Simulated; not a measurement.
# Cu4Ru4, PBE: a self-consistent calculation at fixed positions

Program: an electronic-structure code (development build), plane waves with its own PAW datasets. The cell is a known structure type with other elements put in, then strained and with its atoms displaced. It was generated, and needn't be a real material.

## Input

Lengths are in Å, energies in eV and positions fractional. Keys for the starting density, mixing and convergence are left out.

```yaml
crystal:
  lattice:
    - [4.877612, 0.12861, -0.069909]
    - [-0.111776, 5.030596, -0.06944]
    - [-1.184488, -1.612994, 4.823448]
  atoms:
    - { symbol: Cu, position: [0.191593, 0.113637, 0.30487] }
    - { symbol: Cu, position: [0.8071, 0.895707, 0.705438] }
    - { symbol: Ru, position: [0.690067, 0.781875, 0.1575] }
    - { symbol: Ru, position: [0.31404, 0.220517, 0.838062] }
    - { symbol: Cu, position: [0.880321, 0.302912, 0.049443] }
    - { symbol: Cu, position: [0.133362, 0.699719, 0.935734] }
    - { symbol: Ru, position: [0.286827, 0.649543, 0.491196] }
    - { symbol: Ru, position: [0.722515, 0.369215, 0.523951] }
kpoints:
  mp_grid: { grid: [4, 4, 4], shift: [0.0, 0.5, 0.5] }
magnetization:
  spin_polarized: false
scf:
  occupations: { method: fermi_dirac }
  lower_state_search: "off"
hamiltonian:
  pseudopotentials: { kind: paw }
  xc: pbe
basis:
  ecutwfc: 420
```

## Result

- Free energy: -50009.6449 eV per cell, -6251.2056 eV per atom (its zero depends on the PAW datasets)
- Energy extrapolated to zero smearing: -50009.4307 eV per cell
- Valence electrons: 140
- k-points at the start of the run: 32
- Spin: not polarised

Electrons near each atom are the smooth valence density's integral over a sphere (radii in Å: Cu 1.40, Ru 1.40). The spheres may overlap, only waves up to 11 Å⁻¹ are summed, and the values aren't ionic charges.

| Atom | Electrons |
|---|---|
| Cu 1 | 18.86 |
| Cu 2 | 18.95 |
| Ru 3 | 14.81 |
| Ru 4 | 14.84 |
| Cu 5 | 19.01 |
| Cu 6 | 19.00 |
| Ru 7 | 14.89 |
| Ru 8 | 14.88 |

Long-wave Fourier components of the smooth valence density, as its integral over the cell times exp(-iG·r), in electrons:

| h k l | d, Å | Re | Im |
|---|---|---|---|
| 0 0 1 | 4.783 | 9.51 | 3.23 |
| 0 1 0 | 4.758 | 3.97 | 0.25 |
| 1 0 0 | 4.712 | 20.7 | -0.68 |
| 0 1 -1 | 4.108 | 8.82 | 0.20 |
| 1 0 -1 | 3.902 | 22.1 | 0.50 |
| 1 -1 0 | 3.492 | 3.55 | 1.36 |
| 1 1 -1 | 3.363 | 25.7 | -0.92 |
| 1 1 0 | 3.220 | 2.02 | -1.65 |
| 1 0 1 | 2.990 | 10.3 | 0.79 |
| 0 1 1 | 2.930 | -11.4 | -0.52 |
| 1 -1 1 | 2.885 | -11.0 | -0.34 |
| 1 -1 -1 | 2.760 | -12.6 | 3.40 |
| 0 1 -2 | 2.486 | -38.8 | -1.68 |
| 0 2 -1 | 2.476 | -10.5 | 1.04 |

This state isn't known to be the ground state.
